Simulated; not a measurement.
# S2O8I4, a composed functional: a self-consistent calculation at fixed positions

Program: an electronic-structure code (development build), plane waves with its own PAW datasets. The cell is a known structure type with other elements put in, at an estimated volume. It was generated, and needn't be a real material.

## Input

Lengths are in Å, energies in eV and positions fractional. Keys for the starting density, mixing and convergence are left out.

```yaml
crystal:
  lattice:
    - [-6.68804, 0.0, 0.0]
    - [3.34402, 0.0, 5.898653]
    - [3.34402, 7.308264, 0.0]
  atoms:
    - { symbol: S, position: [0.125, 0.25, 0.25] }
    - { symbol: S, position: [0.875, 0.75, 0.75] }
    - { symbol: O, position: [0.2875, 0.4224, 0.1142] }
    - { symbol: O, position: [0.1349, 0.4224, 0.3858] }
    - { symbol: O, position: [0.2509, 0.0776, 0.3858] }
    - { symbol: O, position: [0.8267, 0.0776, 0.1142] }
    - { symbol: O, position: [0.7125, 0.5776, 0.8858] }
    - { symbol: O, position: [0.8651, 0.5776, 0.6142] }
    - { symbol: O, position: [0.7491, 0.9224, 0.6142] }
    - { symbol: O, position: [0.1733, 0.9224, 0.8858] }
    - { symbol: I, position: [0.4437, 0.8874, 0.25] }
    - { symbol: I, position: [0.8063, 0.6126, 0.25] }
    - { symbol: I, position: [0.5563, 0.1126, 0.75] }
    - { symbol: I, position: [0.1937, 0.3874, 0.75] }
kpoints:
  mp_grid: { grid: [4, 3, 3], shift: [0.5, 0.0, 0.0] }
magnetization:
  spin_polarized: false
scf:
  occupations: { method: cold, width: 0.1193 }
  lower_state_search: "off"
hamiltonian:
  pseudopotentials: { kind: paw }
  xc: { exchange: r2scan, correlation: pbesol }
basis:
  ecutwfc: 500
```

## Result

- Free energy: -36502.0458 eV per cell, -2607.2890 eV per atom (its zero depends on the PAW datasets)
- Energy extrapolated to zero smearing: -36502.0425 eV per cell
- Valence electrons: 128
- k-points at the start of the run: 18
- Spin: not polarised

Electrons near each atom are the smooth valence density's integral over a sphere (radii in Å: S 1.32, O 0.95, I 1.40). The spheres may overlap, only waves up to 11 Å⁻¹ are summed, and the values aren't ionic charges.

| Atom | Electrons |
|---|---|
| S 1 | 6.57 |
| S 2 | 6.57 |
| O 3 | 5.55 |
| O 4 | 5.55 |
| O 5 | 5.55 |
| O 6 | 5.55 |
| O 7 | 5.55 |
| O 8 | 5.55 |
| O 9 | 5.55 |
| O 10 | 5.55 |
| I 11 | 14.75 |
| I 12 | 14.75 |
| I 13 | 14.75 |
| I 14 | 14.75 |

Long-wave Fourier components of the smooth valence density, as its integral over the cell times exp(-iG·r), in electrons:

| h k l | d, Å | Re | Im |
|---|---|---|---|
| 1 0 0 | 5.406 | -0.85 | 0.00 |
| 1 0 -1 | 5.406 | -0.85 | 0.00 |
| 1 -1 0 | 5.406 | -0.85 | 0.00 |
| 1 -1 -1 | 5.406 | 0.85 | 0.00 |
| 0 1 1 | 4.590 | 13.5 | 0.00 |
| 0 1 -1 | 4.590 | -13.5 | 0.00 |
| 1 0 1 | 3.735 | -5.36 | 0.00 |
| 1 0 -2 | 3.735 | -5.36 | 0.00 |
| 1 -1 1 | 3.735 | 5.36 | 0.00 |
| 1 -1 -2 | 3.735 | -5.35 | 0.00 |
| 0 0 2 | 3.654 | -47.2 | 0.00 |
| 1 1 0 | 3.302 | -40.4 | 0.00 |
| 1 1 -1 | 3.302 | 40.4 | 0.00 |
| 1 -2 0 | 3.302 | -40.5 | 0.00 |

This state isn't known to be the ground state.
